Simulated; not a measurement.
# Nb4S16Cu4Cs8, r2SCAN: a self-consistent calculation at fixed positions

Program: an electronic-structure code (development build), plane waves with its own PAW datasets. The cell is a slab in vacuum. It was generated, and needn't be a real material.

## Input

Lengths are in Å, energies in eV and positions fractional. Keys for the starting density, mixing and convergence are left out.

```yaml
crystal:
  lattice:
    - [5.759046, 0.0, 0.0]
    - [-2.896796, 12.273054, 0.0]
    - [0.0, 0.0, 22.55186]
  atoms:
    - { symbol: Nb, position: [0.193211, 0.256468, 0.283072] }
    - { symbol: Nb, position: [0.656123, 0.232678, 0.610716] }
    - { symbol: Nb, position: [0.234704, 0.759905, 0.12715] }
    - { symbol: Nb, position: [0.712617, 0.741444, 0.437265] }
    - { symbol: S, position: [0.447636, 0.348354, 0.229009] }
    - { symbol: S, position: [0.976215, 0.342195, 0.555011] }
    - { symbol: S, position: [0.488197, 0.347215, 0.021027] }
    - { symbol: S, position: [0.986479, 0.346055, 0.342255] }
    - { symbol: S, position: [0.869329, 0.133344, 0.025149] }
    - { symbol: S, position: [0.42194, 0.148539, 0.359048] }
    - { symbol: S, position: [0.875341, 0.140518, 0.234637] }
    - { symbol: S, position: [0.345442, 0.124763, 0.549396] }
    - { symbol: S, position: [0.872353, 0.63561, 0.182046] }
    - { symbol: S, position: [0.349866, 0.633357, 0.499484] }
    - { symbol: S, position: [0.327015, 0.641994, 0.053635] }
    - { symbol: S, position: [0.881377, 0.628794, 0.383101] }
    - { symbol: S, position: [0.002095, 0.864638, 0.080007] }
    - { symbol: S, position: [0.499232, 0.868587, 0.39077] }
    - { symbol: S, position: [0.454244, 0.836946, 0.199173] }
    - { symbol: S, position: [0.978309, 0.861091, 0.511947] }
    - { symbol: Cu, position: [0.67771, 0.258864, 0.286918] }
    - { symbol: Cu, position: [0.181982, 0.236795, 0.601724] }
    - { symbol: Cu, position: [0.696801, 0.771952, 0.129801] }
    - { symbol: Cu, position: [0.134234, 0.734989, 0.456836] }
    - { symbol: Cs, position: [0.002791, 0.395591, 0.130117] }
    - { symbol: Cs, position: [0.535291, 0.38107, 0.453173] }
    - { symbol: Cs, position: [0.342256, 0.098335, 0.125452] }
    - { symbol: Cs, position: [0.848018, 0.098836, 0.446911] }
    - { symbol: Cs, position: [0.355939, 0.60816, 0.276437] }
    - { symbol: Cs, position: [0.899527, 0.599459, 0.612592] }
    - { symbol: Cs, position: [0.037269, 0.873459, 0.281398] }
    - { symbol: Cs, position: [0.504154, 0.876959, 0.602438] }
kpoints:
  mp_grid: { grid: [3, 2, 1], shift: [0.0, 0.5, 0.0] }
magnetization:
  spin_polarized: false
scf:
  occupations: { method: fermi_dirac }
  lower_state_search: "off"
hamiltonian:
  pseudopotentials: { kind: paw }
  xc: r2scan
basis:
  ecutwfc: 500
```

## Result

- Free energy: -104780.4692 eV per cell, -3274.3897 eV per atom (its zero depends on the PAW datasets)
- Energy extrapolated to zero smearing: -104780.1466 eV per cell
- Valence electrons: 296
- k-points at the start of the run: 3
- Spin: not polarised

Electrons near each atom are the smooth valence density's integral over a sphere (radii in Å: Nb 1.40, S 1.32, Cu 1.40, Cs 1.40). The spheres may overlap, only waves up to 11 Å⁻¹ are summed, and the values aren't ionic charges.

| Atom | Electrons |
|---|---|
| Nb 1 | 11.73 |
| Nb 2 | 11.13 |
| Nb 3 | 11.52 |
| Nb 4 | 11.25 |
| S 5 | 5.70 |
| S 6 | 5.37 |
| S 7 | 4.82 |
| S 8 | 5.48 |
| S 9 | 4.83 |
| S 10 | 5.23 |
| S 11 | 5.36 |
| S 12 | 5.35 |
| S 13 | 5.25 |
| S 14 | 5.32 |
| S 15 | 5.17 |
| S 16 | 5.39 |
| S 17 | 5.40 |
| S 18 | 5.21 |
| S 19 | 5.59 |
| S 20 | 5.28 |
| Cu 21 | 18.74 |
| Cu 22 | 18.59 |
| Cu 23 | 18.58 |
| Cu 24 | 18.73 |
| Cs 25 | 6.68 |
| Cs 26 | 6.68 |
| Cs 27 | 6.69 |
| Cs 28 | 6.69 |
| Cs 29 | 6.68 |
| Cs 30 | 6.67 |
| Cs 31 | 6.69 |
| Cs 32 | 6.67 |

Long-wave Fourier components of the smooth valence density, as its integral over the cell times exp(-iG·r), in electrons:

| h k l | d, Å | Re | Im |
|---|---|---|---|
| 0 0 1 | 22.552 | -72.0 | -111 |
| 0 1 0 | 12.273 | 2.90 | -0.37 |
| 0 0 2 | 11.276 | 22.1 | -53.0 |
| 0 1 1 | 10.780 | 18.3 | 17.6 |
| 0 1 -1 | 10.780 | -16.2 | 15.1 |
| 0 1 2 | 8.303 | 4.70 | 25.2 |
| 0 1 -2 | 8.303 | 0.70 | 39.2 |
| 0 0 3 | 7.517 | -15.6 | 9.43 |
| 0 1 3 | 6.410 | 77.1 | -65.3 |
| 0 1 -3 | 6.410 | -81.8 | -63.1 |
| 0 2 0 | 6.136 | -119 | -1.48 |
| 0 2 1 | 5.921 | 43.2 | 54.4 |
| 0 2 -1 | 5.921 | 25.5 | -33.6 |
| 0 0 4 | 5.638 | -25.6 | -21.6 |

This state isn't known to be the ground state.
